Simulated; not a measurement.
# Li2In2F8, a composed functional: a self-consistent calculation at fixed positions

Program: an electronic-structure code (development build), plane waves with its own PAW datasets. The cell is a known structure type with other elements put in, at an estimated volume. It was generated, and needn't be a real material.

## Input

Lengths are in Å, energies in eV and positions fractional. Keys for the starting density, mixing and convergence are left out.

```yaml
crystal:
  lattice:
    - [5.900764, 0.0, 0.0]
    - [0.0, 5.049383, 0.0]
    - [-2.470961, 0.0, 5.486876]
  atoms:
    - { symbol: Li, position: [0.5, 0.5, 0.0] }
    - { symbol: Li, position: [0.5, 0.0, 0.5] }
    - { symbol: In, position: [0.0, 0.0, 0.0] }
    - { symbol: In, position: [0.0, 0.5, 0.5] }
    - { symbol: F, position: [0.8532, 0.7924, 0.6668] }
    - { symbol: F, position: [0.1468, 0.2924, 0.8332] }
    - { symbol: F, position: [0.1468, 0.2076, 0.3332] }
    - { symbol: F, position: [0.8532, 0.7076, 0.1668] }
    - { symbol: F, position: [0.3249, 0.6844, 0.6239] }
    - { symbol: F, position: [0.6751, 0.1844, 0.8761] }
    - { symbol: F, position: [0.6751, 0.3156, 0.3761] }
    - { symbol: F, position: [0.3249, 0.8156, 0.1239] }
kpoints:
  mp_grid: { grid: [4, 4, 4], shift: [0.5, 0.5, 0.0] }
magnetization:
  spin_polarized: false
scf:
  occupations: { method: fermi_dirac, width: 0.0854 }
  lower_state_search: "off"
hamiltonian:
  pseudopotentials: { kind: paw }
  xc: { exchange: r2scan, correlation: pbe }
basis:
  ecutwfc: 500
```

## Result

- Free energy: -18123.1029 eV per cell, -1510.2586 eV per atom (its zero depends on the PAW datasets)
- Energy extrapolated to zero smearing: -18123.1029 eV per cell
- Valence electrons: 88
- k-points at the start of the run: 16
- Spin: not polarised

Electrons near each atom are the smooth valence density's integral over a sphere (radii in Å: Li 1.40, In 1.40, F 0.96). The spheres may overlap, only waves up to 11 Å⁻¹ are summed, and the values aren't ionic charges.

| Atom | Electrons |
|---|---|
| Li 1 | 2.64 |
| Li 2 | 2.64 |
| In 3 | 11.67 |
| In 4 | 11.67 |
| F 5 | 6.78 |
| F 6 | 6.78 |
| F 7 | 6.78 |
| F 8 | 6.78 |
| F 9 | 6.77 |
| F 10 | 6.77 |
| F 11 | 6.77 |
| F 12 | 6.77 |

Long-wave Fourier components of the smooth valence density, as its integral over the cell times exp(-iG·r), in electrons:

| h k l | d, Å | Re | Im |
|---|---|---|---|
| 1 0 0 | 5.380 | 19.9 | 0.00 |
| 0 1 1 | 3.716 | 17.1 | 0.00 |
| 0 1 -1 | 3.716 | 17.1 | 0.00 |
| 1 1 0 | 3.682 | 1.32 | 0.00 |
| 1 -1 0 | 3.682 | -1.32 | 0.00 |
| 1 1 -1 | 3.554 | 26.0 | 0.00 |
| 1 -1 -1 | 3.554 | 26.0 | 0.00 |
| 1 0 -2 | 2.991 | 8.97 | 0.00 |
| 0 0 2 | 2.743 | 7.15 | 0.00 |
| 1 1 1 | 2.724 | 3.83 | 0.00 |
| 1 -1 1 | 2.724 | 3.83 | 0.00 |
| 2 0 0 | 2.690 | -0.80 | 0.00 |
| 1 1 -2 | 2.574 | 6.22 | 0.00 |
| 1 -1 -2 | 2.574 | -6.22 | 0.00 |

This state isn't known to be the ground state.
